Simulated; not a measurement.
# Sc6RhAu2, a composed functional: a self-consistent calculation at fixed positions

Program: an electronic-structure code (development build), plane waves with its own PAW datasets. The cell is a known structure type with other elements put in, then strained and with its atoms displaced. It was generated, and needn't be a real material.

## Input

Lengths are in Å, energies in eV and positions fractional. Keys for the starting density, mixing and convergence are left out.

```yaml
crystal:
  lattice:
    - [3.845918, 6.375299, 0.047074]
    - [-3.59273, 6.229121, 0.023901]
    - [0.011523, 0.020377, 3.671063]
  atoms:
    - { symbol: Sc, position: [0.243195, 0.76258, 0.920986] }
    - { symbol: Sc, position: [0.745348, 0.006461, 0.964974] }
    - { symbol: Sc, position: [0.005607, 0.22982, 0.011585] }
    - { symbol: Sc, position: [0.57467, 0.418049, 0.475189] }
    - { symbol: Sc, position: [0.384952, 0.025182, 0.504656] }
    - { symbol: Sc, position: [0.010927, 0.583712, 0.487789] }
    - { symbol: Rh, position: [0.982427, 0.000738, 0.46225] }
    - { symbol: Au, position: [0.337249, 0.350594, 0.011847] }
    - { symbol: Au, position: [0.649657, 0.659576, 0.078254] }
kpoints:
  mp_grid: { grid: [2, 2, 3], shift: [0, 0, 0] }
magnetization:
  spin_polarized: false
scf:
  occupations: { method: fermi_dirac }
hamiltonian:
  pseudopotentials: { kind: paw }
  xc: { exchange: pbe, correlation: pbe, exx: { coeff: 0.154 } }
basis:
  ecutwfc: 420
```

## Result

The hybrid ran on the mesh above. Its free energy and density were then corrected to a 3×3×5 mesh, by adding the change that a PBE run showed between the two meshes.

- Free energy: -45522.5494 eV per cell, -5058.0610 eV per atom (its zero depends on the PAW datasets)
- Valence electrons: 121
- k-points at the start of the run: 8
- Spin: not polarised

Electrons near each atom are the smooth valence density's integral over a sphere (radii in Å: Sc 1.40, Rh 1.40, Au 1.40). The spheres may overlap, only waves up to 11 Å⁻¹ are summed, and the values aren't ionic charges.

| Atom | Electrons |
|---|---|
| Sc 1 | 9.79 |
| Sc 2 | 9.74 |
| Sc 3 | 9.81 |
| Sc 4 | 9.65 |
| Sc 5 | 9.51 |
| Sc 6 | 9.48 |
| Rh 7 | 16.69 |
| Au 8 | 18.14 |
| Au 9 | 18.04 |

Long-wave Fourier components of the smooth valence density, as its integral over the cell times exp(-iG·r), in electrons:

| h k l | d, Å | Re | Im |
|---|---|---|---|
| 1 0 0 | 6.516 | -0.15 | -2.08 |
| 1 1 0 | 6.298 | 6.65 | 1.82 |
| 0 1 0 | 6.294 | 0.47 | -1.20 |
| 2 1 0 | 3.720 | 21.7 | 3.85 |
| 1 -1 0 | 3.717 | 26.0 | 2.07 |
| 0 0 1 | 3.671 | 12.7 | -7.45 |
| 1 2 0 | 3.595 | 23.1 | 0.26 |
| 2 0 0 | 3.258 | 6.33 | 0.62 |
| 1 0 1 | 3.213 | -6.49 | 0.47 |
| 1 1 1 | 3.187 | -14.3 | 1.48 |
| 1 0 -1 | 3.183 | -19.4 | -1.87 |
| 0 1 1 | 3.172 | -11.1 | 3.42 |
| 0 1 -1 | 3.170 | -11.9 | -4.90 |
| 1 1 -1 | 3.156 | -2.90 | -2.89 |

This state isn't known to be the ground state.
